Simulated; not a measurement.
# RuSc2Ag6, a composed functional: a self-consistent calculation at fixed positions

Program: an electronic-structure code (development build), plane waves with its own PAW datasets. The cell is disordered. It was generated, and needn't be a real material.

## Input

Lengths are in Å, energies in eV and positions fractional. Keys for the starting density, mixing and convergence are left out.

```yaml
crystal:
  lattice:
    - [5.404369, -0.820565, -0.690033]
    - [0.499194, 5.561511, -0.627938]
    - [0.501963, -0.620086, 6.017956]
  atoms:
    - { symbol: Ru, position: [0.971634, 0.536458, 0.420147] }
    - { symbol: Sc, position: [0.819531, 0.913936, 0.99934] }
    - { symbol: Sc, position: [0.402891, 0.338526, 0.218775] }
    - { symbol: Ag, position: [0.562548, 0.781881, 0.489567] }
    - { symbol: Ag, position: [0.939655, 0.405863, 0.975162] }
    - { symbol: Ag, position: [0.133894, 0.982423, 0.389006] }
    - { symbol: Ag, position: [0.310623, 0.523513, 0.741093] }
    - { symbol: Ag, position: [0.674601, 0.249244, 0.597111] }
    - { symbol: Ag, position: [0.280695, 0.006281, 0.816714] }
kpoints:
  mp_grid: { grid: [4, 4, 3], shift: [0.0, 0.5, 0.5] }
magnetization:
  spin_polarized: false
scf:
  occupations: { method: fermi_dirac }
  lower_state_search: "off"
hamiltonian:
  pseudopotentials: { kind: paw }
  xc: { exchange: r2scan, correlation: pbesol }
basis:
  ecutwfc: 500
```

## Result

- Free energy: -55858.0992 eV per cell, -6206.4555 eV per atom (its zero depends on the PAW datasets)
- Energy extrapolated to zero smearing: -55857.9968 eV per cell
- Valence electrons: 152
- k-points at the start of the run: 24
- Spin: not polarised

Electrons near each atom are the smooth valence density's integral over a sphere (radii in Å: Ru 1.40, Sc 1.40, Ag 1.40). The spheres may overlap, only waves up to 11 Å⁻¹ are summed, and the values aren't ionic charges.

| Atom | Electrons |
|---|---|
| Ru 1 | 14.99 |
| Sc 2 | 9.24 |
| Sc 3 | 9.39 |
| Ag 4 | 18.22 |
| Ag 5 | 18.21 |
| Ag 6 | 18.14 |
| Ag 7 | 18.20 |
| Ag 8 | 18.21 |
| Ag 9 | 18.19 |

Long-wave Fourier components of the smooth valence density, as its integral over the cell times exp(-iG·r), in electrons:

| h k l | d, Å | Re | Im |
|---|---|---|---|
| 0 0 1 | 5.938 | -22.5 | 17.0 |
| 1 0 0 | 5.500 | 4.20 | -11.5 |
| 0 1 0 | 5.492 | -4.15 | -5.93 |
| 0 1 -1 | 4.524 | -8.99 | -9.40 |
| 1 0 -1 | 4.114 | 7.73 | 11.5 |
| 1 -1 0 | 3.994 | -12.9 | -4.86 |
| 1 0 1 | 3.960 | 24.9 | -18.6 |
| 1 1 0 | 3.787 | -1.28 | -13.5 |
| 0 1 1 | 3.672 | 1.23 | -14.6 |
| 1 -1 1 | 3.519 | -6.42 | -11.0 |
| 1 1 -1 | 3.469 | -9.73 | -5.84 |
| 1 -1 -1 | 3.141 | 10.5 | 17.3 |
| 1 1 1 | 2.974 | -11.4 | 11.5 |
| 0 0 2 | 2.969 | 15.6 | 19.8 |

This state isn't known to be the ground state.
